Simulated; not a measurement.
# N2Hg3Cd, PBE: a self-consistent calculation at fixed positions

Program: an electronic-structure code (development build), plane waves with its own PAW datasets. The cell is a crystal's, with a point defect. It was generated, and needn't be a real material.

## Input

Lengths are in Å, energies in eV and positions fractional. Keys for the starting density, mixing and convergence are left out.

```yaml
crystal:
  lattice:
    - [-0.03637, 4.745467, 4.897384]
    - [4.774763, -0.004922, 4.865936]
    - [4.799598, 4.738854, -0.029757]
  atoms:
    - { symbol: "N", position: [0.006653, 0.987091, 0.000159] }
    - { symbol: "N", position: [0.253547, 0.255024, 0.248253] }
    - { symbol: Hg, position: [0.122953, 0.110631, 0.140431] }
    - { symbol: Hg, position: [0.626091, 0.125257, 0.123762] }
    - { symbol: Cd, position: [0.117888, 0.119392, 0.634095] }
    - { symbol: Hg, position: [0.131066, 0.629417, 0.126061] }
kpoints:
  mp_grid: { grid: [3, 3, 3], shift: [0.5, 0.5, 0.0] }
magnetization:
  spin_polarized: false
scf:
  occupations: { method: fermi_dirac }
  lower_state_search: "off"
hamiltonian:
  pseudopotentials: { kind: paw }
  xc: pbe
basis:
  ecutwfc: 420
```

## Result

- Free energy: -50457.3784 eV per cell, -8409.5631 eV per atom (its zero depends on the PAW datasets)
- Energy extrapolated to zero smearing: -50457.3475 eV per cell
- Valence electrons: 90
- k-points at the start of the run: 14
- Spin: not polarised

Electrons near each atom are the smooth valence density's integral over a sphere (radii in Å: N 1.02, Hg 1.40, Cd 1.40). The spheres may overlap, only waves up to 11 Å⁻¹ are summed, and the values aren't ionic charges.

| Atom | Electrons |
|---|---|
| N 1 | 4.94 |
| N 2 | 4.84 |
| Hg 3 | 18.70 |
| Hg 4 | 18.71 |
| Cd 5 | 18.87 |
| Hg 6 | 18.83 |

Long-wave Fourier components of the smooth valence density, as its integral over the cell times exp(-iG·r), in electrons:

| h k l | d, Å | Re | Im |
|---|---|---|---|
| 1 0 0 | 5.587 | 29.3 | -28.9 |
| 0 0 1 | 5.577 | 28.1 | -29.0 |
| 0 1 0 | 5.540 | 30.7 | -26.8 |
| 1 1 1 | 5.532 | 29.8 | 28.5 |
| 1 1 0 | 4.896 | 4.31 | 0.08 |
| 0 1 1 | 4.805 | 0.89 | 0.86 |
| 1 0 1 | 4.745 | -1.96 | 0.40 |
| 1 0 -1 | 3.451 | 6.76 | -0.48 |
| 1 2 1 | 3.408 | 8.39 | 1.03 |
| 2 1 1 | 3.408 | 8.15 | -0.95 |
| 0 1 -1 | 3.407 | 6.55 | 1.53 |
| 1 -1 0 | 3.380 | 8.23 | -1.12 |
| 1 1 2 | 3.372 | 6.64 | 0.76 |
| 2 1 0 | 2.950 | -11.5 | -17.7 |

This state isn't known to be the ground state.
